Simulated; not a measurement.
# Ba2Cd2Sb2F2, BLYP: a self-consistent calculation at fixed positions

Program: an electronic-structure code (development build), plane waves with its own PAW datasets. The cell matches entry 7026685 of the Crystallography Open Database, at 1.042 times its volume per atom.

## Input

Lengths are in Å, energies in eV and positions fractional. Keys for the starting density, mixing and convergence are left out.

```yaml
crystal:
  lattice:
    - [4.643139, 0.0, 0.0]
    - [0.0, 4.643139, 0.0]
    - [0.0, 0.0, 9.875999]
  atoms:
    - { symbol: Ba, position: [0.25, 0.25, 0.35865] }
    - { symbol: Ba, position: [0.75, 0.75, 0.64135] }
    - { symbol: Cd, position: [0.25, 0.75, 0.0] }
    - { symbol: Cd, position: [0.75, 0.25, 0.0] }
    - { symbol: Sb, position: [0.25, 0.25, 0.81486] }
    - { symbol: Sb, position: [0.75, 0.75, 0.18514] }
    - { symbol: F, position: [0.25, 0.75, 0.5] }
    - { symbol: F, position: [0.75, 0.25, 0.5] }
kpoints:
  mp_grid: { grid: [4, 4, 2], shift: [0.0, 0.0, 0.0] }
magnetization:
  spin_polarized: false
scf:
  occupations: { method: fermi_dirac }
  lower_state_search: "off"
hamiltonian:
  pseudopotentials: { kind: paw }
  xc: blyp
basis:
  ecutwfc: 420
```

## Result

- Free energy: -43110.0634 eV per cell, -5388.7579 eV per atom (its zero depends on the PAW datasets)
- Energy extrapolated to zero smearing: -43110.0518 eV per cell
- Valence electrons: 104
- k-points at the start of the run: 12
- Spin: not polarised

Electrons near each atom are the smooth valence density's integral over a sphere (radii in Å: Ba 1.40, Cd 1.40, Sb 1.40, F 0.96). The spheres may overlap, only waves up to 11 Å⁻¹ are summed, and the values aren't ionic charges.

| Atom | Electrons |
|---|---|
| Ba 1 | 7.33 |
| Ba 2 | 7.33 |
| Cd 3 | 18.73 |
| Cd 4 | 18.73 |
| Sb 5 | 13.22 |
| Sb 6 | 13.22 |
| F 7 | 6.70 |
| F 8 | 6.70 |

Long-wave Fourier components of the smooth valence density, as its integral over the cell times exp(-iG·r), in electrons:

| h k l | d, Å | Re | Im |
|---|---|---|---|
| 0 0 1 | 9.876 | 24.7 | 0.00 |
| 0 0 2 | 4.938 | 27.6 | 0.00 |
| 0 1 1 | 4.202 | 12.3 | 0.00 |
| 0 1 -1 | 4.202 | -12.3 | 0.00 |
| 1 0 1 | 4.202 | 12.3 | 0.00 |
| 1 0 -1 | 4.202 | -12.3 | 0.00 |
| 0 1 2 | 3.383 | 22.5 | 0.00 |
| 0 1 -2 | 3.383 | -22.5 | 0.00 |
| 1 0 2 | 3.383 | 22.5 | 0.00 |
| 1 0 -2 | 3.383 | -22.5 | 0.00 |
| 0 0 3 | 3.292 | 6.03 | 0.00 |
| 1 1 0 | 3.283 | 13.0 | 0.00 |
| 1 -1 0 | 3.283 | -13.0 | 0.00 |
| 1 1 1 | 3.115 | 13.7 | 0.00 |

This state isn't known to be the ground state.
